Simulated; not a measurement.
# Pb2Ti2O6, PBE +U: a self-consistent calculation at fixed positions

Program: an electronic-structure code (development build), plane waves with its own PAW datasets. The cell matches entry 2107525 of the Crystallography Open Database, at 0.973 times its volume per atom.

## Input

Lengths are in Å, energies in eV and positions fractional. Keys for the starting density, mixing and convergence are left out.

```yaml
crystal:
  lattice:
    - [3.89826548, 3.89826548, 0.0]
    - [3.89826548, -3.89826548, 0.0]
    - [0.0, 0.0, 4.03144804]
  atoms:
    - { symbol: Pb, position: [0.0, 0.0, 0.0] }
    - { symbol: Pb, position: [0.5, 0.5, 0.0] }
    - { symbol: Ti, position: [0.0, 0.5, 0.5284] }
    - { symbol: Ti, position: [0.5, 0.0, 0.5284] }
    - { symbol: O, position: [0.0, 0.5, 0.084] }
    - { symbol: O, position: [0.5, 0.0, 0.084] }
    - { symbol: O, position: [0.25, 0.25, 0.582] }
    - { symbol: O, position: [0.75, 0.75, 0.582] }
    - { symbol: O, position: [0.25, 0.75, 0.582] }
    - { symbol: O, position: [0.75, 0.25, 0.582] }
kpoints:
  mp_grid: { grid: [3, 3, 5], shift: [0.0, 0.0, 0.5] }
magnetization:
  spin_polarized: true
scf:
  occupations: { method: fermi_dirac }
hamiltonian:
  pseudopotentials: { kind: paw }
  xc: pbe
  hubbard: { projectors: atomic, sites: [{ species: Ti, l: d, u_eff: 5.16 }] }
basis:
  ecutwfc: 420
```

## Result

- Free energy: -32212.9781 eV per cell, -3221.2978 eV per atom (its zero depends on the PAW datasets)
- Energy extrapolated to zero smearing: -32212.9781 eV per cell
- Valence electrons: 88
- k-points at the start of the run: 9
- Spin: collinear, with every site's spin moment under 0.01 μB

Electrons near each atom are the smooth valence density's integral over a sphere (radii in Å: Pb 1.40, Ti 1.40, O 0.95). The spheres may overlap, only waves up to 11 Å⁻¹ are summed, and the values aren't ionic charges.

| Atom | Electrons |
|---|---|
| Pb 1 | 11.83 |
| Pb 2 | 11.83 |
| Ti 3 | 12.04 |
| Ti 4 | 12.04 |
| O 5 | 5.72 |
| O 6 | 5.72 |
| O 7 | 5.73 |
| O 8 | 5.73 |
| O 9 | 5.73 |
| O 10 | 5.73 |

Long-wave Fourier components of the smooth valence density, as its integral over the cell times exp(-iG·r), in electrons:

| h k l | d, Å | Re | Im |
|---|---|---|---|
| 0 0 1 | 4.031 | -7.12 | 7.95 |
| 1 1 0 | 3.898 | -8.60 | 0.00 |
| 1 -1 0 | 3.898 | -8.60 | 0.00 |
| 1 1 1 | 2.802 | 19.7 | 1.95 |
| 1 1 -1 | 2.802 | 19.7 | -1.95 |
| 1 -1 1 | 2.802 | 19.7 | 1.95 |
| 1 -1 -1 | 2.802 | 19.7 | -1.95 |
| 0 2 0 | 2.756 | 18.4 | 0.00 |
| 2 0 0 | 2.756 | 18.4 | 0.00 |
| 0 2 1 | 2.275 | 18.3 | -8.78 |
| 0 2 -1 | 2.275 | 18.3 | 8.78 |
| 2 0 1 | 2.275 | 18.3 | -8.78 |
| 2 0 -1 | 2.275 | 18.3 | 8.78 |
| 0 0 2 | 2.016 | 27.0 | -19.4 |

This state isn't known to be the ground state.
